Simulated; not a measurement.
# V2Zr2Sb2, PBE: a self-consistent calculation at fixed positions

Program: an electronic-structure code (development build), plane waves with its own PAW datasets. The cell is a known structure type with other elements put in, at an estimated volume. It was generated, and needn't be a real material.

## Input

Lengths are in Å, energies in eV and positions fractional. Keys for the starting density, mixing and convergence are left out.

```yaml
crystal:
  lattice:
    - [3.999901, 0.0, 0.0]
    - [0.0, 3.999901, 0.0]
    - [0.0, 0.0, 7.807115]
  atoms:
    - { symbol: V, position: [0.0, 0.0, 0.0] }
    - { symbol: V, position: [0.5, 0.5, 0.0] }
    - { symbol: Zr, position: [0.5, 0.0, 0.64] }
    - { symbol: Zr, position: [0.0, 0.5, 0.36] }
    - { symbol: Sb, position: [0.5, 0.0, 0.255] }
    - { symbol: Sb, position: [0.0, 0.5, 0.745] }
kpoints:
  mp_grid: { grid: [5, 5, 3], shift: [0.0, 0.0, 0.0] }
magnetization:
  spin_polarized: false
scf:
  occupations: { method: fermi_dirac }
  lower_state_search: "off"
hamiltonian:
  pseudopotentials: { kind: paw }
  xc: pbe
basis:
  ecutwfc: 420
```

## Result

- Free energy: -27163.9495 eV per cell, -4527.3249 eV per atom (its zero depends on the PAW datasets)
- Energy extrapolated to zero smearing: -27163.8708 eV per cell
- Valence electrons: 80
- k-points at the start of the run: 12
- Spin: not polarised

Electrons near each atom are the smooth valence density's integral over a sphere (radii in Å: V 1.40, Zr 1.40, Sb 1.40). The spheres may overlap, only waves up to 11 Å⁻¹ are summed, and the values aren't ionic charges.

| Atom | Electrons |
|---|---|
| V 1 | 12.04 |
| V 2 | 12.04 |
| Zr 3 | 9.97 |
| Zr 4 | 9.97 |
| Sb 5 | 13.39 |
| Sb 6 | 13.39 |

Long-wave Fourier components of the smooth valence density, as its integral over the cell times exp(-iG·r), in electrons:

| h k l | d, Å | Re | Im |
|---|---|---|---|
| 0 0 1 | 7.807 | 9.70 | 0.00 |
| 0 0 2 | 3.904 | -4.54 | 0.00 |
| 0 1 1 | 3.560 | 0.00 | -9.29 |
| 0 1 -1 | 3.560 | 0.00 | 9.29 |
| 1 0 1 | 3.560 | 0.00 | 9.29 |
| 1 0 -1 | 3.560 | 0.00 | -9.29 |
| 1 1 0 | 2.828 | -11.9 | 0.00 |
| 1 -1 0 | 2.828 | -11.9 | 0.00 |
| 0 1 2 | 2.794 | 0.00 | -9.41 |
| 0 1 -2 | 2.794 | 0.00 | 9.41 |
| 1 0 2 | 2.794 | 0.00 | 9.41 |
| 1 0 -2 | 2.794 | 0.00 | -9.41 |
| 1 1 1 | 2.659 | 21.9 | 0.00 |
| 1 1 -1 | 2.659 | 21.9 | 0.00 |

This state isn't known to be the ground state.
